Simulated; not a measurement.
# Fe4Si2Hg8, PBE: a self-consistent calculation at fixed positions

Program: an electronic-structure code (development build), plane waves with its own PAW datasets. The cell is a known structure type with other elements put in, at an estimated volume. It was generated, and needn't be a real material.

## Input

Lengths are in Å, energies in eV and positions fractional. Keys for the starting density, mixing and convergence are left out.

```yaml
crystal:
  lattice:
    - [0.0, 5.305015, 5.305015]
    - [5.305015, 0.0, 5.305015]
    - [5.305015, 5.305015, 0.0]
  atoms:
    - { symbol: Fe, position: [0.625, 0.625, 0.625] }
    - { symbol: Fe, position: [0.125, 0.625, 0.625] }
    - { symbol: Fe, position: [0.625, 0.625, 0.125] }
    - { symbol: Fe, position: [0.625, 0.125, 0.625] }
    - { symbol: Si, position: [0.0, 0.0, 0.0] }
    - { symbol: Si, position: [0.25, 0.25, 0.25] }
    - { symbol: Hg, position: [0.3654, 0.3654, 0.3654] }
    - { symbol: Hg, position: [0.3462, 0.8846, 0.8846] }
    - { symbol: Hg, position: [0.3654, 0.3654, 0.9038] }
    - { symbol: Hg, position: [0.8846, 0.3462, 0.8846] }
    - { symbol: Hg, position: [0.9038, 0.3654, 0.3654] }
    - { symbol: Hg, position: [0.8846, 0.8846, 0.8846] }
    - { symbol: Hg, position: [0.3654, 0.9038, 0.3654] }
    - { symbol: Hg, position: [0.8846, 0.8846, 0.3462] }
kpoints:
  mp_grid: { grid: [3, 3, 3], shift: [0.0, 0.0, 0.0] }
magnetization:
  spin_polarized: false
scf:
  occupations: { method: fermi_dirac, width: 0.0235 }
  lower_state_search: "off"
hamiltonian:
  pseudopotentials: { kind: paw }
  xc: pbe
basis:
  ecutwfc: 420
```

## Result

- Free energy: -129680.1378 eV per cell, -9262.8670 eV per atom (its zero depends on the PAW datasets)
- Energy extrapolated to zero smearing: -129680.0883 eV per cell
- Valence electrons: 232
- k-points at the start of the run: 4
- Spin: not polarised

Electrons near each atom are the smooth valence density's integral over a sphere (radii in Å: Fe 1.40, Si 1.40, Hg 1.40). The spheres may overlap, only waves up to 11 Å⁻¹ are summed, and the values aren't ionic charges.

| Atom | Electrons |
|---|---|
| Fe 1 | 15.26 |
| Fe 2 | 15.26 |
| Fe 3 | 15.26 |
| Fe 4 | 15.26 |
| Si 5 | 5.33 |
| Si 6 | 5.33 |
| Hg 7 | 18.82 |
| Hg 8 | 18.82 |
| Hg 9 | 18.82 |
| Hg 10 | 18.82 |
| Hg 11 | 18.82 |
| Hg 12 | 18.82 |
| Hg 13 | 18.82 |
| Hg 14 | 18.82 |

Long-wave Fourier components of the smooth valence density, as its integral over the cell times exp(-iG·r), in electrons:

| h k l | d, Å | Re | Im |
|---|---|---|---|
| 0 0 1 | 6.126 | -8.70 | 8.70 |
| 0 1 0 | 6.126 | -8.70 | 8.70 |
| 1 0 0 | 6.126 | -8.70 | 8.70 |
| 1 1 1 | 6.126 | -8.70 | -8.70 |
| 1 2 1 | 3.751 | 5.26 | 0.00 |
| 2 1 1 | 3.751 | 5.26 | 0.00 |
| 0 1 -1 | 3.751 | 5.26 | 0.00 |
| 1 0 -1 | 3.751 | 5.26 | 0.00 |
| 1 1 2 | 3.751 | 5.26 | 0.00 |
| 1 -1 0 | 3.751 | 5.26 | 0.00 |
| 0 1 2 | 3.199 | 20.3 | 20.3 |
| 0 2 1 | 3.199 | 20.3 | 20.3 |
| 1 0 2 | 3.199 | 20.3 | 20.3 |
| 1 1 -1 | 3.199 | 20.3 | -20.3 |

This state isn't known to be the ground state.
